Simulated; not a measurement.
# Sb2Na2Ti2O, r2SCAN: a self-consistent calculation at fixed positions

Program: an electronic-structure code (development build), plane waves with its own PAW datasets. The cell is a slab in vacuum. It was generated, and needn't be a real material.

## Input

Lengths are in Å, energies in eV and positions fractional. Keys for the starting density, mixing and convergence are left out.

```yaml
crystal:
  lattice:
    - [5.96066, 0.0, 0.0]
    - [-0.050356, 8.865592, 0.0]
    - [0.0, 0.0, 19.01536617]
  atoms:
    - { symbol: Sb, position: [0.941246, 0.798532, 0.4861396] }
    - { symbol: Sb, position: [0.410508, 0.354366, 0.55299309] }
    - { symbol: Na, position: [0.964239, 0.455469, 0.53939675] }
    - { symbol: Na, position: [0.425778, 0.700483, 0.50014042] }
    - { symbol: Ti, position: [0.694391, 0.086103, 0.51996181] }
    - { symbol: Ti, position: [0.188519, 0.070006, 0.52000766] }
    - { symbol: O, position: [0.4456, 0.008332, 0.44700691] }
kpoints:
  mp_grid: { grid: [3, 2, 1], shift: [0.5, 0.0, 0.0] }
magnetization:
  spin_polarized: false
scf:
  occupations: { method: fermi_dirac }
  lower_state_search: "off"
hamiltonian:
  pseudopotentials: { kind: paw }
  xc: r2scan
efield:
  axis: 3
  dipole_correction: true
  amplitude: 0.225
basis:
  ecutwfc: 500
```

## Result

- Free energy: -21550.6749 eV per cell, -3078.6678 eV per atom (its zero depends on the PAW datasets)
- Energy extrapolated to zero smearing: -21550.6269 eV per cell
- Valence electrons: 78
- k-points at the start of the run: 4
- Spin: not polarised

Electrons near each atom are the smooth valence density's integral over a sphere (radii in Å: Sb 1.40, Na 1.40, Ti 1.40, O 0.95). The spheres may overlap, only waves up to 11 Å⁻¹ are summed, and the values aren't ionic charges.

| Atom | Electrons |
|---|---|
| Sb 1 | 13.08 |
| Sb 2 | 13.11 |
| Na 3 | 8.23 |
| Na 4 | 8.20 |
| Ti 5 | 10.48 |
| Ti 6 | 10.53 |
| O 7 | 5.49 |

Long-wave Fourier components of the smooth valence density, as its integral over the cell times exp(-iG·r), in electrons:

| h k l | d, Å | Re | Im |
|---|---|---|---|
| 0 0 1 | 19.015 | -75.2 | 6.60 |
| 0 0 2 | 9.508 | 67.4 | -12.1 |
| 0 1 0 | 8.866 | 10.4 | -2.74 |
| 0 1 1 | 8.035 | -3.95 | -2.79 |
| 0 1 -1 | 8.035 | -16.9 | 6.66 |
| 0 1 2 | 6.484 | -1.46 | 8.82 |
| 0 1 -2 | 6.484 | 22.4 | -8.31 |
| 0 0 3 | 6.338 | -56.3 | 15.9 |
| 1 0 0 | 5.961 | -3.28 | -5.90 |
| 1 0 1 | 5.688 | 4.20 | 4.54 |
| 1 0 -1 | 5.688 | 1.06 | 6.29 |
| 0 1 3 | 5.156 | 5.26 | -14.1 |
| 0 1 -3 | 5.156 | -26.2 | 7.59 |
| 1 0 2 | 5.050 | -3.70 | -2.66 |

This state isn't known to be the ground state.
